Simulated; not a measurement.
# BiAsCl2, a composed functional: a self-consistent calculation at fixed positions

Program: an electronic-structure code (development build), plane waves with its own PAW datasets. The cell is a known structure type with other elements put in, at an estimated volume. It was generated, and needn't be a real material.

## Input

Lengths are in Å, energies in eV and positions fractional. Keys for the starting density, mixing and convergence are left out.

```yaml
crystal:
  lattice:
    - [4.066975, 0.0, 0.0]
    - [-2.033487, 3.522104, 0.0]
    - [-2.033487, 1.174031, 7.055655]
  atoms:
    - { symbol: Bi, position: [0.5, 0.5, 0.5] }
    - { symbol: As, position: [0.0, 0.0, 0.0] }
    - { symbol: Cl, position: [0.26, 0.74, 0.78] }
    - { symbol: Cl, position: [0.74, 0.26, 0.22] }
kpoints:
  mp_grid: { grid: [5, 5, 3], shift: [0.0, 0.0, 0.0] }
magnetization:
  spin_polarized: false
scf:
  occupations: { method: cold, width: 0.0481 }
  lower_state_search: "off"
hamiltonian:
  pseudopotentials: { kind: paw }
  xc: { exchange: { slater: 0.74, b88: 0.26 }, correlation: lyp }
basis:
  ecutwfc: 420
```

## Result

- Free energy: -18943.1700 eV per cell, -4735.7925 eV per atom (its zero depends on the PAW datasets)
- Energy extrapolated to zero smearing: -18943.1693 eV per cell
- Valence electrons: 44
- k-points at the start of the run: 24
- Spin: not polarised

Electrons near each atom are the smooth valence density's integral over a sphere (radii in Å: Bi 1.40, As 1.40, Cl 1.28). The spheres may overlap, only waves up to 11 Å⁻¹ are summed, and the values aren't ionic charges.

| Atom | Electrons |
|---|---|
| Bi 1 | 12.64 |
| As 2 | 13.57 |
| Cl 3 | 6.07 |
| Cl 4 | 6.07 |

Long-wave Fourier components of the smooth valence density, as its integral over the cell times exp(-iG·r), in electrons:

| h k l | d, Å | Re | Im |
|---|---|---|---|
| 0 0 1 | 7.056 | 2.97 | 0.00 |
| 0 0 2 | 3.528 | 12.3 | 0.00 |
| 0 1 0 | 3.474 | 1.37 | 0.00 |
| 1 0 0 | 3.474 | 1.37 | 0.00 |
| 1 -1 -1 | 3.474 | 1.36 | 0.00 |
| 0 1 1 | 3.342 | 11.5 | 0.00 |
| 1 0 -1 | 3.342 | 11.5 | 0.00 |
| 1 -1 0 | 3.342 | 11.5 | 0.00 |
| 0 1 -1 | 2.932 | 23.9 | 0.00 |
| 1 0 1 | 2.932 | 23.9 | 0.00 |
| 1 -1 -2 | 2.932 | 23.9 | 0.00 |
| 0 1 2 | 2.708 | 0.51 | 0.00 |
| 1 0 -2 | 2.708 | 0.51 | 0.00 |
| 1 -1 1 | 2.708 | 0.51 | 0.00 |

This state isn't known to be the ground state.
